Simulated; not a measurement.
# In2HgSe4, PBE with spin-orbit coupling: a self-consistent calculation at fixed positions

Program: an electronic-structure code (development build), plane waves with its own PAW datasets. The cell is a known structure type with other elements put in, at an estimated volume. It was generated, and needn't be a real material.

## Input

Lengths are in Å, energies in eV and positions fractional. Keys for the starting density, mixing and convergence are left out.

```yaml
crystal:
  lattice:
    - [0.0, 5.925391, 0.0]
    - [5.925391, 0.0, 0.0]
    - [2.962696, 2.962696, -5.924433]
  atoms:
    - { symbol: In, position: [0.75, 0.25, 0.5] }
    - { symbol: Hg, position: [0.0, 0.0, 0.0] }
    - { symbol: Se, position: [0.365, 0.405, 0.73] }
    - { symbol: Se, position: [0.595, 0.095, 0.27] }
    - { symbol: Se, position: [0.905, 0.865, 0.73] }
    - { symbol: Se, position: [0.135, 0.635, 0.27] }
    - { symbol: In, position: [0.5, 0.5, 0.0] }
kpoints:
  mp_grid: { grid: [4, 4, 3], shift: [0.0, 0.0, 0.0] }
magnetization:
  noncollinear: true
  spin_orbit: true
scf:
  occupations: { method: fermi_dirac }
hamiltonian:
  pseudopotentials: { kind: paw_fr }
  xc: pbe
basis:
  ecutwfc: 420
```

## Result

- Free energy: -46933.8138 eV per cell, -6704.8305 eV per atom (its zero depends on the PAW datasets)
- Energy extrapolated to zero smearing: -46933.8116 eV per cell
- Valence electrons: 110
- k-points at the start of the run: 26
- Spin: spinor wavefunctions, with every site's spin moment under 0.01 μB

Electrons near each atom are the smooth valence density's integral over a sphere (radii in Å: In 1.40, Hg 1.40, Se 1.40). The spheres may overlap, only waves up to 11 Å⁻¹ are summed, and the values aren't ionic charges.

| Atom | Electrons |
|---|---|
| In 1 | 11.47 |
| Hg 2 | 18.65 |
| Se 3 | 15.00 |
| Se 4 | 15.00 |
| Se 5 | 15.00 |
| Se 6 | 15.00 |
| In 7 | 11.46 |

Long-wave Fourier components of the smooth valence density, as its integral over the cell times exp(-iG·r), in electrons:

| h k l | d, Å | Re | Im |
|---|---|---|---|
| 0 0 1 | 5.924 | 10.3 | 0.00 |
| 0 1 0 | 5.300 | 6.40 | -5.22 |
| 0 1 1 | 5.300 | 6.40 | 5.22 |
| 1 0 0 | 5.300 | 6.40 | 5.22 |
| 1 0 1 | 5.300 | 6.40 | -5.22 |
| 1 1 1 | 4.190 | 14.5 | 0.00 |
| 1 -1 0 | 4.190 | 14.5 | 0.00 |
| 1 1 0 | 3.421 | 30.6 | 46.0 |
| 1 1 2 | 3.421 | 30.6 | -46.0 |
| 1 -1 1 | 3.421 | 30.6 | 46.0 |
| 1 -1 -1 | 3.421 | 30.6 | -46.0 |
| 0 1 2 | 3.286 | 5.33 | -11.2 |
| 0 1 -1 | 3.286 | 5.33 | 11.2 |
| 1 0 2 | 3.286 | 5.33 | 11.2 |

This state isn't known to be the ground state.
